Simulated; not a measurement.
# InTe3Si, PBE: a self-consistent calculation at fixed positions

Program: an electronic-structure code (development build), plane waves with its own PAW datasets. The cell is a crystal's, with a point defect. It was generated, and needn't be a real material.

## Input

Lengths are in Å, energies in eV and positions fractional. Keys for the starting density, mixing and convergence are left out.

```yaml
crystal:
  lattice:
    - [3.573588, 6.300117, 0.031044]
    - [-3.467185, 6.238685, 0.048403]
    - [-0.017504, 0.046253, 7.227675]
  atoms:
    - { symbol: In, position: [0.348914, 0.279852, 0.497242] }
    - { symbol: Te, position: [0.034412, 0.98046, 0.310477] }
    - { symbol: Te, position: [0.021746, 0.648616, 0.19702] }
    - { symbol: Te, position: [0.345115, 0.00578, 0.241547] }
    - { symbol: Si, position: [0.644562, 0.332852, 0.222614] }
kpoints:
  mp_grid: { grid: [3, 3, 3], shift: [0.0, 0.0, 0.0] }
magnetization:
  spin_polarized: false
scf:
  occupations: { method: fermi_dirac, width: 0.0952 }
  lower_state_search: "off"
hamiltonian:
  pseudopotentials: { kind: paw }
  xc: pbe
basis:
  ecutwfc: 420
```

## Result

- Free energy: -27168.8681 eV per cell, -5433.7736 eV per atom (its zero depends on the PAW datasets)
- Energy extrapolated to zero smearing: -27168.7975 eV per cell
- Valence electrons: 65
- k-points at the start of the run: 14
- Spin: not polarised

Electrons near each atom are the smooth valence density's integral over a sphere (radii in Å: In 1.40, Te 1.40, Si 1.40). The spheres may overlap, only waves up to 11 Å⁻¹ are summed, and the values aren't ionic charges.

| Atom | Electrons |
|---|---|
| In 1 | 11.35 |
| Te 2 | 14.34 |
| Te 3 | 14.09 |
| Te 4 | 14.29 |
| Si 5 | 2.71 |

Long-wave Fourier components of the smooth valence density, as the integral over the cell of the density times exp(-iG·r), in electrons:

| h k l | d, Å | Re | Im |
|---|---|---|---|
| 0 0 1 | 7.227 | -10.8 | -44.5 |
| 1 1 0 | 6.268 | -6.01 | 8.26 |
| 1 0 0 | 6.184 | 11.1 | -23.0 |
| 0 1 0 | 6.094 | 15.6 | -1.00 |
| 1 1 1 | 4.766 | 0.01 | -4.27 |
| 1 1 -1 | 4.706 | 0.67 | -3.31 |
| 1 0 1 | 4.703 | -8.00 | -6.17 |
| 1 0 -1 | 4.694 | 17.6 | 22.8 |
| 0 1 1 | 4.683 | 3.69 | -3.51 |
| 0 1 -1 | 4.635 | -13.0 | 27.9 |
| 2 1 0 | 3.621 | 10.4 | 19.4 |
| 0 0 2 | 3.614 | -19.8 | -0.51 |
| 1 2 0 | 3.567 | 6.25 | -14.7 |
| 1 -1 0 | 3.520 | 4.22 | -25.0 |

This state isn't known to be the ground state.
